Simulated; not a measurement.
# Si3Ta4Rh4, r2SCAN: a self-consistent calculation at fixed positions

Program: an electronic-structure code (development build), plane waves with its own PAW datasets. The cell is a crystal's, with a point defect. It was generated, and needn't be a real material.

## Input

Lengths are in Å, energies in eV and positions fractional. Keys for the starting density, mixing and convergence are left out.

```yaml
crystal:
  lattice:
    - [6.186111, 0.051156, -0.082277]
    - [0.03011, 3.856279, 0.03375]
    - [-0.094323, 0.065734, 7.238775]
  atoms:
    - { symbol: Si, position: [0.794929, 0.230633, 0.60246] }
    - { symbol: Si, position: [0.694332, 0.768953, 0.159276] }
    - { symbol: Si, position: [0.265658, 0.238511, 0.877228] }
    - { symbol: Ta, position: [0.026521, 0.263435, 0.13742] }
    - { symbol: Ta, position: [0.505944, 0.718453, 0.636948] }
    - { symbol: Ta, position: [0.516438, 0.288599, 0.320524] }
    - { symbol: Ta, position: [0.993491, 0.748145, 0.815204] }
    - { symbol: Rh, position: [0.162148, 0.192091, 0.60114] }
    - { symbol: Rh, position: [0.341339, 0.741869, 0.052878] }
    - { symbol: Rh, position: [0.677361, 0.220993, 0.942272] }
    - { symbol: Rh, position: [0.860277, 0.737644, 0.42392] }
kpoints:
  mp_grid: { grid: [3, 5, 3], shift: [0.5, 0.5, 0.5] }
magnetization:
  spin_polarized: false
scf:
  occupations: { method: cold, width: 0.019 }
  lower_state_search: "off"
hamiltonian:
  pseudopotentials: { kind: paw }
  xc: r2scan
basis:
  ecutwfc: 500
```

## Result

- Free energy: -67358.7205 eV per cell, -6123.5200 eV per atom (its zero depends on the PAW datasets)
- Energy extrapolated to zero smearing: -67358.7204 eV per cell
- Valence electrons: 132
- k-points at the start of the run: 23
- Spin: not polarised

Electrons near each atom are the smooth valence density's integral over a sphere (radii in Å: Si 1.40, Ta 1.40, Rh 1.40). The spheres may overlap, only waves up to 11 Å⁻¹ are summed, and the values aren't ionic charges.

| Atom | Electrons |
|---|---|
| Si 1 | 4.26 |
| Si 2 | 4.47 |
| Si 3 | 4.64 |
| Ta 4 | 11.18 |
| Ta 5 | 11.08 |
| Ta 6 | 11.23 |
| Ta 7 | 11.32 |
| Rh 8 | 16.80 |
| Rh 9 | 16.75 |
| Rh 10 | 16.60 |
| Rh 11 | 16.77 |

Long-wave Fourier components of the smooth valence density, as its integral over the cell times exp(-iG·r), in electrons:

| h k l | d, Å | Re | Im |
|---|---|---|---|
| 0 0 1 | 7.236 | 3.99 | 4.12 |
| 1 0 0 | 6.184 | 2.14 | 2.48 |
| 1 0 -1 | 4.764 | -12.5 | -7.84 |
| 1 0 1 | 4.641 | -2.52 | 1.27 |
| 0 1 0 | 3.855 | 1.30 | -0.74 |
| 0 0 2 | 3.618 | 16.6 | -6.28 |
| 0 1 1 | 3.429 | -1.20 | 0.93 |
| 0 1 -1 | 3.377 | 1.58 | -8.76 |
| 1 1 0 | 3.296 | 2.97 | -2.00 |
| 1 -1 0 | 3.248 | 3.90 | -1.50 |
| 1 0 -2 | 3.160 | 24.0 | 1.05 |
| 2 0 0 | 3.092 | 5.01 | -1.34 |
| 1 0 2 | 3.087 | -29.1 | 2.00 |
| 1 1 1 | 3.001 | 28.2 | 2.82 |

This state isn't known to be the ground state.
